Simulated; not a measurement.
# AlOH3, Hartree-Fock: a self-consistent calculation at fixed positions

Program: an electronic-structure code (development build), plane waves with its own PAW datasets. The system is an isolated atom, molecule or cluster in a periodic box.

## Input

Lengths are in Å, energies in eV and positions fractional. Keys for the starting density, mixing and convergence are left out.

```yaml
crystal:
  lattice:
    - [12.280807, 0.0, 0.0]
    - [0.0, 10.300348, 0.0]
    - [0.0, 0.0, 11.399175]
  atoms:
    - { symbol: Al, position: [0.567434329, 0.473429861, 0.502809792] }
    - { symbol: O, position: [0.422405527, 0.441297977, 0.543173725] }
    - { symbol: H, position: [0.632627764, 0.561992675, 0.604214527] }
    - { symbol: H, position: [0.610905693, 0.438007325, 0.395785473] }
    - { symbol: H, position: [0.367372236, 0.521801315, 0.556185615] }
kpoints:
  mp_grid: { grid: [1, 1, 1], shift: [0, 0, 0] }
magnetization:
  spin_polarized: false
scf:
  occupations: { method: fermi_dirac }
hamiltonian:
  pseudopotentials: { kind: paw }
  xc: hf
basis:
  ecutwfc: 420
```

## Result

- Free energy: -1131.5787 eV per cell, -226.3157 eV per atom (its zero depends on the PAW datasets)
- Valence electrons: 12
- k-points at the start of the run: 1
- Spin: not polarised

Electrons near each atom are the smooth valence density's integral over a sphere (radii in Å: Al 1.40, O 0.95, H 0.66). The spheres may overlap, only waves up to 11 Å⁻¹ are summed, and the values aren't ionic charges.

| Atom | Electrons |
|---|---|
| Al 1 | 2.51 |
| O 2 | 5.80 |
| H 3 | 0.66 |
| H 4 | 0.79 |
| H 5 | 0.80 |

Long-wave Fourier components of the smooth valence density, as its integral over the cell times exp(-iG·r), in electrons:

| h k l | d, Å | Re | Im |
|---|---|---|---|
| 1 0 0 | 12.281 | -9.72 | -1.11 |
| 0 0 1 | 11.399 | -10.7 | 2.03 |
| 0 1 0 | 10.300 | -10.8 | -2.53 |
| 1 0 1 | 8.355 | 9.60 | -0.31 |
| 1 0 -1 | 8.355 | 7.84 | 2.97 |
| 1 1 0 | 7.892 | 7.74 | 3.27 |
| 1 -1 0 | 7.892 | 9.74 | -1.18 |
| 0 1 1 | 7.643 | 9.65 | 0.51 |
| 0 1 -1 | 7.643 | 9.63 | 4.20 |
| 1 1 1 | 6.489 | -7.82 | -2.46 |
| 1 1 -1 | 6.489 | -6.02 | -4.16 |
| 1 -1 1 | 6.489 | -9.50 | 2.95 |
| 1 -1 -1 | 6.489 | -8.08 | -1.32 |
| 2 0 0 | 6.140 | 4.37 | 2.43 |

This state isn't known to be the ground state.
